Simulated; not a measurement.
# Ca4AsSb, PBE with spin-orbit coupling: a self-consistent calculation at fixed positions

Program: an electronic-structure code (development build), plane waves with its own PAW datasets. The cell is a crystal's, with a point defect. It was generated, and needn't be a real material.

## Input

Lengths are in Å, energies in eV and positions fractional. Keys for the starting density, mixing and convergence are left out.

```yaml
crystal:
  lattice:
    - [-0.009885, 4.807414, -0.023302]
    - [4.601688, -0.009885, -0.036107]
    - [2.356574, 2.43792, -7.803134]
  atoms:
    - { symbol: Ca, position: [0.491587, 0.984245, 0.9963] }
    - { symbol: Ca, position: [0.009227, 0.510792, 0.993103] }
    - { symbol: Ca, position: [0.315487, 0.340123, 0.344646] }
    - { symbol: Ca, position: [0.688775, 0.662231, 0.654033] }
    - { symbol: As, position: [0.138808, 0.105427, 0.733802] }
    - { symbol: Sb, position: [0.866844, 0.857082, 0.282366] }
kpoints:
  mp_grid: { grid: [4, 4, 3], shift: [0.5, 0.5, 0.5] }
magnetization:
  noncollinear: true
  spin_orbit: true
scf:
  occupations: { method: fermi_dirac, width: 0.0539 }
hamiltonian:
  pseudopotentials: { kind: paw_fr }
  xc: pbe
basis:
  ecutwfc: 420
```

## Result

- Free energy: -18615.9121 eV per cell, -3102.6520 eV per atom (its zero depends on the PAW datasets)
- Energy extrapolated to zero smearing: -18615.9094 eV per cell
- Valence electrons: 70
- k-points at the start of the run: 24
- Spin: spinor wavefunctions, with every site's spin moment under 0.01 μB

Electrons near each atom are the smooth valence density's integral over a sphere (radii in Å: Ca 1.40, As 1.40, Sb 1.40). The spheres may overlap, only waves up to 11 Å⁻¹ are summed, and the values aren't ionic charges.

| Atom | Electrons |
|---|---|
| Ca 1 | 8.50 |
| Ca 2 | 8.53 |
| Ca 3 | 8.40 |
| Ca 4 | 8.41 |
| As 5 | 14.05 |
| Sb 6 | 13.29 |

Long-wave Fourier components of the smooth valence density, as its integral over the cell times exp(-iG·r), in electrons:

| h k l | d, Å | Re | Im |
|---|---|---|---|
| 0 0 1 | 7.772 | 3.65 | 1.09 |
| 1 0 1 | 4.606 | 7.66 | -1.09 |
| 1 0 0 | 4.580 | 10.2 | -1.63 |
| 0 1 1 | 4.431 | 7.99 | 2.69 |
| 0 1 0 | 4.393 | 9.13 | 2.69 |
| 0 0 2 | 3.886 | -12.7 | 2.77 |
| 1 0 2 | 3.542 | -5.54 | 2.23 |
| 1 0 -1 | 3.507 | -5.79 | -2.21 |
| 0 1 2 | 3.468 | -6.73 | 0.98 |
| 0 1 -1 | 3.414 | -4.20 | -2.48 |
| 1 -1 0 | 3.331 | 20.3 | -2.73 |
| 1 1 1 | 3.317 | 20.6 | 0.36 |
| 1 1 2 | 3.071 | -22.1 | 0.33 |
| 1 -1 -1 | 3.067 | -23.5 | -0.13 |

This state isn't known to be the ground state.
